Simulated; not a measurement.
# SbB2Cr2C, PBE with spin-orbit coupling: a self-consistent calculation at fixed positions

Program: an electronic-structure code (development build), plane waves with its own PAW datasets. The cell is a known structure type with other elements put in, at an estimated volume. It was generated, and needn't be a real material.

## Input

Lengths are in Å, energies in eV and positions fractional. Keys for the starting density, mixing and convergence are left out.

```yaml
crystal:
  lattice:
    - [3.660735, 0.0, 0.0]
    - [0.0, 3.660735, 0.0]
    - [0.0, 0.0, 4.8217]
  atoms:
    - { symbol: Sb, position: [0.0, 0.0, 0.0] }
    - { symbol: B, position: [0.5, 0.5, 0.224] }
    - { symbol: B, position: [0.5, 0.5, 0.776] }
    - { symbol: Cr, position: [0.0, 0.5, 0.5] }
    - { symbol: Cr, position: [0.5, 0.0, 0.5] }
    - { symbol: C, position: [0.0, 0.0, 0.5] }
kpoints:
  mp_grid: { grid: [5, 5, 4], shift: [0.5, 0.5, 0.5] }
magnetization:
  noncollinear: true
  spin_orbit: true
scf:
  occupations: { method: fermi_dirac }
hamiltonian:
  pseudopotentials: { kind: paw_fr }
  xc: pbe
basis:
  ecutwfc: 420
```

## Result

- Free energy: -13800.8764 eV per cell, -2300.1461 eV per atom (its zero depends on the PAW datasets)
- Energy extrapolated to zero smearing: -13800.8200 eV per cell
- Valence electrons: 53
- k-points at the start of the run: 12
- Spin: spinor wavefunctions, with every site's spin moment under 0.01 μB

Electrons near each atom are the smooth valence density's integral over a sphere (radii in Å: Sb 1.40, B 1.15, Cr 1.40, C 1.06). The spheres may overlap, only waves up to 11 Å⁻¹ are summed, and the values aren't ionic charges.

| Atom | Electrons |
|---|---|
| Sb 1 | 13.05 |
| B 2 | 2.70 |
| B 3 | 2.70 |
| Cr 4 | 14.71 |
| Cr 5 | 14.71 |
| C 6 | 4.45 |

Long-wave Fourier components of the smooth valence density, as its integral over the cell times exp(-iG·r), in electrons:

| h k l | d, Å | Re | Im |
|---|---|---|---|
| 0 0 1 | 4.822 | -14.4 | 0.00 |
| 0 1 0 | 3.661 | 9.43 | 0.00 |
| 1 0 0 | 3.661 | 9.43 | 0.00 |
| 0 1 1 | 2.916 | 5.89 | 0.00 |
| 0 1 -1 | 2.916 | 5.89 | 0.00 |
| 1 0 1 | 2.916 | 5.89 | 0.00 |
| 1 0 -1 | 2.916 | 5.89 | 0.00 |
| 1 1 0 | 2.588 | -5.07 | 0.00 |
| 1 -1 0 | 2.588 | -5.07 | 0.00 |
| 0 0 2 | 2.411 | 23.4 | 0.00 |
| 1 1 1 | 2.281 | 20.4 | 0.00 |
| 1 1 -1 | 2.281 | 20.4 | 0.00 |
| 1 -1 1 | 2.281 | 20.4 | 0.00 |
| 1 -1 -1 | 2.281 | 20.4 | 0.00 |

This state isn't known to be the ground state.
